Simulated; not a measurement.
# YSbRh, r2SCAN: a self-consistent calculation at fixed positions

Program: an electronic-structure code (development build), plane waves with its own PAW datasets. The cell is a known structure type with other elements put in, at an estimated volume. It was generated, and needn't be a real material.

## Input

Lengths are in Å, energies in eV and positions fractional. Keys for the starting density, mixing and convergence are left out.

```yaml
crystal:
  lattice:
    - [0.0, 3.219157, 3.219157]
    - [3.219157, 0.0, 3.219157]
    - [3.219157, 3.219157, 0.0]
  atoms:
    - { symbol: "Y", position: [0.5, 0.5, 0.5] }
    - { symbol: Sb, position: [0.0, 0.0, 0.0] }
    - { symbol: Rh, position: [0.25, 0.25, 0.25] }
kpoints:
  mp_grid: { grid: [5, 5, 5], shift: [0.0, 0.0, 0.0] }
magnetization:
  spin_polarized: false
scf:
  occupations: { method: fermi_dirac }
  lower_state_search: "off"
hamiltonian:
  pseudopotentials: { kind: paw }
  xc: r2scan
basis:
  ecutwfc: 500
```

## Result

- Free energy: -16777.3221 eV per cell, -5592.4407 eV per atom (its zero depends on the PAW datasets)
- Energy extrapolated to zero smearing: -16777.2815 eV per cell
- Valence electrons: 43
- k-points at the start of the run: 10
- Spin: not polarised

Electrons near each atom are the smooth valence density's integral over a sphere (radii in Å: Y 1.40, Sb 1.40, Rh 1.40). The spheres may overlap, only waves up to 11 Å⁻¹ are summed, and the values aren't ionic charges.

| Atom | Electrons |
|---|---|
| Y 1 | 9.01 |
| Sb 2 | 13.25 |
| Rh 3 | 16.50 |

Long-wave Fourier components of the smooth valence density, as the integral over the cell of the density times exp(-iG·r), in electrons:

| h k l | d, Å | Re | Im |
|---|---|---|---|
| 0 0 1 | 3.717 | 3.89 | -12.6 |
| 0 1 0 | 3.717 | 3.89 | -12.6 |
| 1 0 0 | 3.717 | 3.89 | -12.6 |
| 1 1 1 | 3.717 | 3.89 | 12.6 |
| 0 1 1 | 3.219 | 3.66 | 0.00 |
| 1 0 1 | 3.219 | 3.66 | 0.00 |
| 1 1 0 | 3.219 | 3.66 | 0.00 |
| 0 1 -1 | 2.276 | 18.4 | 0.00 |
| 1 0 -1 | 2.276 | 18.4 | 0.00 |
| 1 1 2 | 2.276 | 18.4 | 0.00 |
| 1 2 1 | 2.276 | 18.4 | 0.00 |
| 1 -1 0 | 2.276 | 18.4 | 0.00 |
| 2 1 1 | 2.276 | 18.4 | 0.00 |
| 0 1 2 | 1.941 | 2.94 | 6.28 |

This state isn't known to be the ground state.
